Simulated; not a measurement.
# Hg2Br2Se2, PBE: a self-consistent calculation at fixed positions

Program: an electronic-structure code (development build), plane waves with its own PAW datasets. The cell is a known structure type with other elements put in, then strained and with its atoms displaced. It was generated, and needn't be a real material.

## Input

Lengths are in Å, energies in eV and positions fractional. Keys for the starting density, mixing and convergence are left out.

```yaml
crystal:
  lattice:
    - [6.225793, 0.030289, -0.028947]
    - [0.02076, 4.363528, -0.043874]
    - [-0.242769, -0.090557, 8.800873]
  atoms:
    - { symbol: Hg, position: [0.050294, 0.284777, 0.194504] }
    - { symbol: Hg, position: [0.959087, 0.791457, 0.791538] }
    - { symbol: Br, position: [0.731076, 0.193166, 0.022079] }
    - { symbol: Br, position: [0.267808, 0.755657, 0.968131] }
    - { symbol: Se, position: [0.321815, 0.237329, 0.357104] }
    - { symbol: Se, position: [0.68021, 0.785976, 0.64875] }
kpoints:
  mp_grid: { grid: [3, 4, 2], shift: [0.0, 0.5, 0.0] }
magnetization:
  spin_polarized: false
scf:
  occupations: { method: fermi_dirac, width: 0.0207 }
  lower_state_search: "off"
hamiltonian:
  pseudopotentials: { kind: paw }
  xc: pbe
basis:
  ecutwfc: 420
```

## Result

- Free energy: -44129.0855 eV per cell, -7354.8476 eV per atom (its zero depends on the PAW datasets)
- Energy extrapolated to zero smearing: -44129.0785 eV per cell
- Valence electrons: 86
- k-points at the start of the run: 12
- Spin: not polarised

Electrons near each atom are the smooth valence density's integral over a sphere (radii in Å: Hg 1.40, Br 1.40, Se 1.40). The spheres may overlap, only waves up to 11 Å⁻¹ are summed, and the values aren't ionic charges.

| Atom | Electrons |
|---|---|
| Hg 1 | 18.77 |
| Hg 2 | 18.92 |
| Br 3 | 6.06 |
| Br 4 | 6.08 |
| Se 5 | 15.03 |
| Se 6 | 15.22 |

Long-wave Fourier components of the smooth valence density, as its integral over the cell times exp(-iG·r), in electrons:

| h k l | d, Å | Re | Im |
|---|---|---|---|
| 0 0 1 | 8.798 | 5.19 | 1.21 |
| 1 0 0 | 6.222 | 20.0 | -0.91 |
| 1 0 -1 | 5.159 | 42.6 | -0.95 |
| 1 0 1 | 5.005 | -11.4 | 0.34 |
| 0 0 2 | 4.399 | -23.7 | -1.47 |
| 0 1 0 | 4.363 | 6.35 | -0.17 |
| 0 1 -1 | 3.940 | 47.8 | -8.52 |
| 0 1 1 | 3.878 | -49.0 | 7.43 |
| 1 0 -2 | 3.648 | -39.4 | 1.72 |
| 1 1 0 | 3.587 | -23.0 | 4.98 |
| 1 -1 0 | 3.557 | 20.9 | 4.26 |
| 1 0 2 | 3.539 | -1.29 | -2.46 |
| 1 1 -1 | 3.363 | 35.9 | -6.74 |
| 1 -1 -1 | 3.300 | -29.4 | -2.53 |

This state isn't known to be the ground state.
